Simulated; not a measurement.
# H4Te8, r2SCAN: a self-consistent calculation at fixed positions

Program: an electronic-structure code (development build), plane waves with its own PAW datasets. The cell is a known structure type with other elements put in, at an estimated volume. It was generated, and needn't be a real material.

## Input

Lengths are in Å, energies in eV and positions fractional. Keys for the starting density, mixing and convergence are left out.

```yaml
crystal:
  lattice:
    - [6.076153, 0.0, 0.0]
    - [0.0, 3.381444, 0.0]
    - [0.0, 0.0, 13.608957]
  atoms:
    - { symbol: H, position: [0.5414, 0.0, 0.9851] }
    - { symbol: H, position: [0.4586, 0.5, 0.4851] }
    - { symbol: H, position: [0.9005, 0.5, 0.0] }
    - { symbol: H, position: [0.0995, 0.0, 0.5] }
    - { symbol: Te, position: [0.2941, 0.5, 0.0965] }
    - { symbol: Te, position: [0.7059, 0.0, 0.5965] }
    - { symbol: Te, position: [0.3559, 0.0, 0.3449] }
    - { symbol: Te, position: [0.6441, 0.5, 0.8449] }
    - { symbol: Te, position: [0.8517, 0.5, 0.3893] }
    - { symbol: Te, position: [0.1483, 0.0, 0.8893] }
    - { symbol: Te, position: [0.8002, 0.0, 0.14] }
    - { symbol: Te, position: [0.1998, 0.5, 0.64] }
kpoints:
  mp_grid: { grid: [3, 5, 2], shift: [0.0, 0.0, 0.5] }
magnetization:
  spin_polarized: false
scf:
  occupations: { method: methfessel_paxton, width: 0.0152 }
  lower_state_search: "off"
hamiltonian:
  pseudopotentials: { kind: paw }
  xc: r2scan
basis:
  ecutwfc: 500
```

## Result

- Free energy: -56011.1934 eV per cell, -4667.5994 eV per atom (its zero depends on the PAW datasets)
- Energy extrapolated to zero smearing: -56011.1931 eV per cell
- Valence electrons: 132
- k-points at the start of the run: 6
- Spin: not polarised

Electrons near each atom are the smooth valence density's integral over a sphere (radii in Å: H 0.66, Te 1.40). The spheres may overlap, only waves up to 11 Å⁻¹ are summed, and the values aren't ionic charges.

| Atom | Electrons |
|---|---|
| H 1 | 0.46 |
| H 2 | 0.46 |
| H 3 | 0.46 |
| H 4 | 0.46 |
| Te 5 | 13.84 |
| Te 6 | 13.84 |
| Te 7 | 13.83 |
| Te 8 | 13.83 |
| Te 9 | 13.84 |
| Te 10 | 13.84 |
| Te 11 | 13.83 |
| Te 12 | 13.83 |

Long-wave Fourier components of the smooth valence density, as its integral over the cell times exp(-iG·r), in electrons:

| h k l | d, Å | Re | Im |
|---|---|---|---|
| 0 0 2 | 6.804 | 2.82 | 0.18 |
| 1 0 0 | 6.076 | 0.15 | 0.00 |
| 1 0 1 | 5.548 | 1.23 | -8.03 |
| 1 0 -1 | 5.548 | -1.23 | -8.03 |
| 1 0 2 | 4.532 | 4.17 | -1.17 |
| 1 0 -2 | 4.532 | 4.17 | 1.17 |
| 1 0 3 | 3.635 | 1.06 | -19.6 |
| 1 0 -3 | 3.635 | -1.06 | -19.6 |
| 0 0 4 | 3.402 | -66.1 | -12.3 |
| 0 1 1 | 3.282 | 0.43 | -7.63 |
| 0 1 -1 | 3.282 | 0.43 | 7.63 |
| 2 0 0 | 3.038 | -39.7 | 0.00 |
| 1 0 4 | 2.969 | -3.62 | 16.6 |
| 1 0 -4 | 2.969 | -3.62 | -16.6 |

This state isn't known to be the ground state.
